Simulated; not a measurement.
# BiYb, PBE: a self-consistent calculation at fixed positions

Program: an electronic-structure code (development build), plane waves with its own PAW datasets. The cell is a known structure type with other elements put in, then strained and with its atoms displaced. It was generated, and needn't be a real material.

## Input

Lengths are in Å, energies in eV and positions fractional. Keys for the starting density, mixing and convergence are left out.

```yaml
crystal:
  lattice:
    - [0.024675, 3.171524, 3.153998]
    - [3.172774, 0.014493, 3.164181]
    - [3.182368, 3.191301, 0.004899]
  atoms:
    - { symbol: Bi, position: [0.963741, 0.98126, 0.051448] }
    - { symbol: Yb, position: [0.503237, 0.498882, 0.495788] }
kpoints:
  mp_grid: { grid: [5, 5, 5], shift: [0.0, 0.0, 0.0] }
magnetization:
  spin_polarized: false
scf:
  occupations: { method: tetrahedron }
  lower_state_search: "off"
hamiltonian:
  pseudopotentials: { kind: paw }
  xc: pbe
basis:
  ecutwfc: 420
```

## Result

- Free energy: -26192.7662 eV per cell, -13096.3831 eV per atom (its zero depends on the PAW datasets)
- Valence electrons: 39
- k-points at the start of the run: 63
- Spin: not polarised

Electrons near each atom are the smooth valence density's integral over a sphere (radii in Å: Bi 1.40, Yb 1.40). The spheres may overlap, only waves up to 11 Å⁻¹ are summed, and the values aren't ionic charges.

| Atom | Electrons |
|---|---|
| Bi 1 | 13.03 |
| Yb 2 | 22.01 |

Long-wave Fourier components of the smooth valence density, as its integral over the cell times exp(-iG·r), in electrons:

| h k l | d, Å | Re | Im |
|---|---|---|---|
| 1 1 1 | 3.672 | -8.59 | -0.02 |
| 0 0 1 | 3.664 | -9.08 | -3.55 |
| 0 1 0 | 3.650 | -8.65 | 1.00 |
| 1 0 0 | 3.634 | -8.83 | 2.53 |
| 1 0 1 | 3.174 | 25.3 | -0.69 |
| 0 1 1 | 3.165 | 25.1 | -1.14 |
| 1 1 0 | 3.157 | 24.7 | 2.60 |
| 1 1 2 | 2.253 | 18.5 | -1.05 |
| 1 2 1 | 2.240 | 18.5 | 1.00 |
| 0 1 -1 | 2.240 | 18.1 | 1.99 |
| 2 1 1 | 2.236 | 18.4 | 1.21 |
| 1 0 -1 | 2.230 | 17.7 | 2.12 |
| 1 -1 0 | 2.229 | 18.5 | 0.21 |
| 1 0 2 | 1.918 | -7.80 | -2.01 |

This state isn't known to be the ground state.
